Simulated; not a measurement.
# B4Cl6CO, PBE: a self-consistent calculation at fixed positions

Program: an electronic-structure code (development build), plane waves with its own PAW datasets. The cell is a crystal's, with a point defect. It was generated, and needn't be a real material.

## Input

Lengths are in Å, energies in eV and positions fractional. Keys for the starting density, mixing and convergence are left out.

```yaml
crystal:
  lattice:
    - [5.566184, 3.316754, 2.465367]
    - [-5.640823, 3.325512, 2.618777]
    - [-0.029735, -6.627055, 2.522711]
  atoms:
    - { symbol: B, position: [0.295237, 0.287132, 0.269736] }
    - { symbol: B, position: [0.312138, 0.301612, 0.057479] }
    - { symbol: Cl, position: [0.077542, 0.313407, 0.334177] }
    - { symbol: B, position: [0.316059, 0.069778, 0.322686] }
    - { symbol: C, position: [0.495807, 0.509834, 0.50573] }
    - { symbol: O, position: [0.639032, 0.655204, 0.642942] }
    - { symbol: Cl, position: [0.107565, 0.129848, 0.789389] }
    - { symbol: B, position: [0.79484, 0.121865, 0.117216] }
    - { symbol: Cl, position: [0.118375, 0.790388, 0.132884] }
    - { symbol: Cl, position: [0.535872, 0.54484, 0.092439] }
    - { symbol: Cl, position: [0.106977, 0.539847, 0.544922] }
    - { symbol: Cl, position: [0.546377, 0.076313, 0.549041] }
kpoints:
  mp_grid: { grid: [3, 3, 3], shift: [0.5, 0.5, 0.0] }
magnetization:
  spin_polarized: false
scf:
  occupations: { method: fermi_dirac }
  lower_state_search: "off"
hamiltonian:
  pseudopotentials: { kind: paw }
  xc: pbe
basis:
  ecutwfc: 420
```

## Result

- Free energy: -7911.6485 eV per cell, -659.3040 eV per atom (its zero depends on the PAW datasets)
- Energy extrapolated to zero smearing: -7911.5923 eV per cell
- Valence electrons: 64
- k-points at the start of the run: 14
- Spin: not polarised

Electrons near each atom are the smooth valence density's integral over a sphere (radii in Å: B 1.15, Cl 1.28, C 1.06, O 0.95). The spheres may overlap, only waves up to 11 Å⁻¹ are summed, and the values aren't ionic charges.

| Atom | Electrons |
|---|---|
| B 1 | 3.76 |
| B 2 | 3.39 |
| Cl 3 | 7.35 |
| B 4 | 3.10 |
| C 5 | 5.20 |
| O 6 | 6.07 |
| Cl 7 | 6.36 |
| B 8 | 2.41 |
| Cl 9 | 6.30 |
| Cl 10 | 6.28 |
| Cl 11 | 6.78 |
| Cl 12 | 6.27 |

Long-wave Fourier components of the smooth valence density, as its integral over the cell times exp(-iG·r), in electrons:

| h k l | d, Å | Re | Im |
|---|---|---|---|
| 0 1 0 | 6.077 | -6.51 | -6.06 |
| 0 0 1 | 6.030 | -7.65 | -6.06 |
| 1 0 0 | 5.935 | -1.65 | -11.1 |
| 0 1 -1 | 5.711 | 7.36 | -0.69 |
| 1 0 -1 | 5.704 | 10.4 | 0.98 |
| 1 -1 0 | 5.602 | 10.6 | 3.17 |
| 1 1 -1 | 4.170 | 7.81 | 0.95 |
| 1 -1 -1 | 4.148 | 8.36 | -6.86 |
| 1 -1 1 | 4.062 | 6.13 | -1.84 |
| 0 1 1 | 3.569 | 0.29 | 3.49 |
| 1 1 0 | 3.556 | -2.48 | -3.09 |
| 1 0 1 | 3.513 | -2.83 | -2.69 |
| 0 2 -1 | 3.371 | -16.6 | 0.83 |
| 1 0 -2 | 3.369 | -13.7 | -4.77 |

This state isn't known to be the ground state.
